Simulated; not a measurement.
# Yb4Ge8Li4, PBE: a self-consistent calculation at fixed positions

Program: an electronic-structure code (development build), plane waves with its own PAW datasets. The cell is a known structure type with other elements put in, then strained and with its atoms displaced. It was generated, and needn't be a real material.

## Input

Lengths are in Å, energies in eV and positions fractional. Keys for the starting density, mixing and convergence are left out.

```yaml
crystal:
  lattice:
    - [8.122279, 0.028695, 0.083664]
    - [0.014033, 3.668909, 0.005509]
    - [0.110905, 0.014933, 10.263001]
  atoms:
    - { symbol: Yb, position: [0.144006, 0.209335, 0.357481] }
    - { symbol: Yb, position: [0.374472, 0.763003, 0.86834] }
    - { symbol: Yb, position: [0.621761, 0.219311, 0.165884] }
    - { symbol: Yb, position: [0.866777, 0.781581, 0.631022] }
    - { symbol: Ge, position: [0.157961, 0.242654, 0.675006] }
    - { symbol: Ge, position: [0.347442, 0.747395, 0.173403] }
    - { symbol: Ge, position: [0.669094, 0.232508, 0.806702] }
    - { symbol: Ge, position: [0.834349, 0.74843, 0.331868] }
    - { symbol: Ge, position: [0.233427, 0.251074, 0.06407] }
    - { symbol: Ge, position: [0.281939, 0.780095, 0.565372] }
    - { symbol: Ge, position: [0.73948, 0.224674, 0.448459] }
    - { symbol: Ge, position: [0.786795, 0.736532, 0.939443] }
    - { symbol: Li, position: [0.499914, 0.222509, 0.616703] }
    - { symbol: Li, position: [0.992073, 0.719886, 0.115886] }
    - { symbol: Li, position: [0.965585, 0.26662, 0.888785] }
    - { symbol: Li, position: [0.505546, 0.705542, 0.389799] }
kpoints:
  mp_grid: { grid: [3, 5, 2], shift: [0.0, 0.0, 0.5] }
magnetization:
  spin_polarized: false
scf:
  occupations: { method: fermi_dirac }
  lower_state_search: "off"
hamiltonian:
  pseudopotentials: { kind: paw }
  xc: pbe
basis:
  ecutwfc: 420
```

## Result

- Free energy: -90365.4264 eV per cell, -5647.8392 eV per atom (its zero depends on the PAW datasets)
- Energy extrapolated to zero smearing: -90365.2025 eV per cell
- Valence electrons: 220
- k-points at the start of the run: 15
- Spin: not polarised

Electrons near each atom are the smooth valence density's integral over a sphere (radii in Å: Yb 1.40, Ge 1.40, Li 1.40). The spheres may overlap, only waves up to 11 Å⁻¹ are summed, and the values aren't ionic charges.

| Atom | Electrons |
|---|---|
| Yb 1 | 22.06 |
| Yb 2 | 22.05 |
| Yb 3 | 22.08 |
| Yb 4 | 22.14 |
| Ge 5 | 13.20 |
| Ge 6 | 13.29 |
| Ge 7 | 13.15 |
| Ge 8 | 13.31 |
| Ge 9 | 13.23 |
| Ge 10 | 13.23 |
| Ge 11 | 13.38 |
| Ge 12 | 13.12 |
| Li 13 | 2.98 |
| Li 14 | 2.88 |
| Li 15 | 3.04 |
| Li 16 | 2.94 |

Long-wave Fourier components of the smooth valence density, as its integral over the cell times exp(-iG·r), in electrons:

| h k l | d, Å | Re | Im |
|---|---|---|---|
| 0 0 1 | 10.261 | -4.88 | -2.20 |
| 1 0 0 | 8.121 | -2.41 | 0.49 |
| 1 0 1 | 6.434 | -35.7 | -1.54 |
| 1 0 -1 | 6.303 | -31.2 | -8.28 |
| 0 0 2 | 5.131 | -10.9 | -1.29 |
| 1 0 2 | 4.379 | -0.86 | -2.06 |
| 1 0 -2 | 4.297 | 13.5 | -4.25 |
| 2 0 0 | 4.060 | -59.4 | 7.62 |
| 2 0 1 | 3.803 | -22.0 | 3.98 |
| 2 0 -1 | 3.749 | 33.2 | 4.30 |
| 0 1 0 | 3.669 | 16.5 | 0.43 |
| 0 1 1 | 3.458 | -33.4 | 2.88 |
| 0 1 -1 | 3.451 | 19.6 | 3.63 |
| 0 0 3 | 3.420 | -2.05 | 9.78 |

This state isn't known to be the ground state.
